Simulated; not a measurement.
# Sr4Cr2N6, r2SCAN +U: a self-consistent calculation at fixed positions

Program: an electronic-structure code (development build), plane waves with its own PAW datasets. The cell is strained, with displaced atoms. It was generated, and needn't be a real material.

## Input

Lengths are in Å, energies in eV and positions fractional. Keys for the starting density, mixing and convergence are left out.

```yaml
crystal:
  lattice:
    - [5.815033, -0.166291, 0.070349]
    - [2.456365, 5.312254, 0.048128]
    - [2.580148, 0.95008, 5.554344]
  atoms:
    - { symbol: Sr, position: [0.34815, 0.055868, 0.800182] }
    - { symbol: Sr, position: [0.650501, 0.946142, 0.194047] }
    - { symbol: Sr, position: [0.083452, 0.67881, 0.67127] }
    - { symbol: Sr, position: [0.920149, 0.315509, 0.330288] }
    - { symbol: Cr, position: [0.361632, 0.559225, 0.187735] }
    - { symbol: Cr, position: [0.637548, 0.448338, 0.813149] }
    - { symbol: "N", position: [0.134746, 0.851456, 0.240697] }
    - { symbol: "N", position: [0.876807, 0.135527, 0.760176] }
    - { symbol: "N", position: [0.30622, 0.411559, 0.993124] }
    - { symbol: "N", position: [0.691482, 0.587911, 0.008475] }
    - { symbol: "N", position: [0.402076, 0.333269, 0.412356] }
    - { symbol: "N", position: [0.597301, 0.660939, 0.586791] }
kpoints:
  mp_grid: { grid: [4, 4, 3], shift: [0.5, 0.0, 0.0] }
magnetization:
  spin_polarized: false
scf:
  occupations: { method: cold, width: 0.0795 }
  lower_state_search: "off"
hamiltonian:
  pseudopotentials: { kind: paw }
  xc: r2scan
  hubbard:
    projectors: all-electron-ortho-atomic
    sites: [{ species: Cr, l: d, u_eff: 6.53 }]
basis:
  ecutwfc: 500
```

## Result

- Free energy: -23290.6393 eV per cell, -1940.8866 eV per atom (its zero depends on the PAW datasets)
- Energy extrapolated to zero smearing: -23290.6393 eV per cell
- Valence electrons: 98
- k-points at the start of the run: 24
- Spin: not polarised

Electrons near each atom are the smooth valence density's integral over a sphere (radii in Å: Sr 1.40, Cr 1.40, N 1.02). The spheres may overlap, only waves up to 11 Å⁻¹ are summed, and the values aren't ionic charges.

| Atom | Electrons |
|---|---|
| Sr 1 | 8.18 |
| Sr 2 | 8.18 |
| Sr 3 | 8.24 |
| Sr 4 | 8.23 |
| Cr 5 | 15.94 |
| Cr 6 | 15.79 |
| N 7 | 4.97 |
| N 8 | 4.88 |
| N 9 | 5.02 |
| N 10 | 5.06 |
| N 11 | 5.15 |
| N 12 | 5.20 |

Eigenvalues of the Hubbard occupation matrices (for one spin):

- Cr 5 3d: 0.34 0.38 0.46 0.51 0.72
- Cr 6 3d: 0.32 0.39 0.44 0.52 0.74

Long-wave Fourier components of the smooth valence density, as its integral over the cell times exp(-iG·r), in electrons:

| h k l | d, Å | Re | Im |
|---|---|---|---|
| 0 0 1 | 5.519 | 8.89 | 0.05 |
| 0 1 0 | 5.287 | -21.5 | 0.45 |
| 1 0 0 | 5.029 | -15.3 | -0.49 |
| 1 0 1 | 4.571 | -19.0 | 0.46 |
| 1 1 1 | 4.551 | 13.4 | -0.27 |
| 1 1 0 | 4.356 | 16.2 | -0.35 |
| 0 1 1 | 4.231 | -0.70 | 0.35 |
| 0 1 -1 | 3.506 | -8.55 | 0.35 |
| 1 0 -1 | 3.213 | 0.77 | 0.00 |
| 1 -1 0 | 3.196 | 7.61 | 0.39 |
| 1 1 2 | 3.022 | -3.61 | 0.27 |
| 1 -1 1 | 2.899 | 25.2 | 1.03 |
| 2 1 1 | 2.889 | -39.0 | 0.35 |
| 1 2 1 | 2.883 | 0.51 | 0.60 |

This state isn't known to be the ground state.
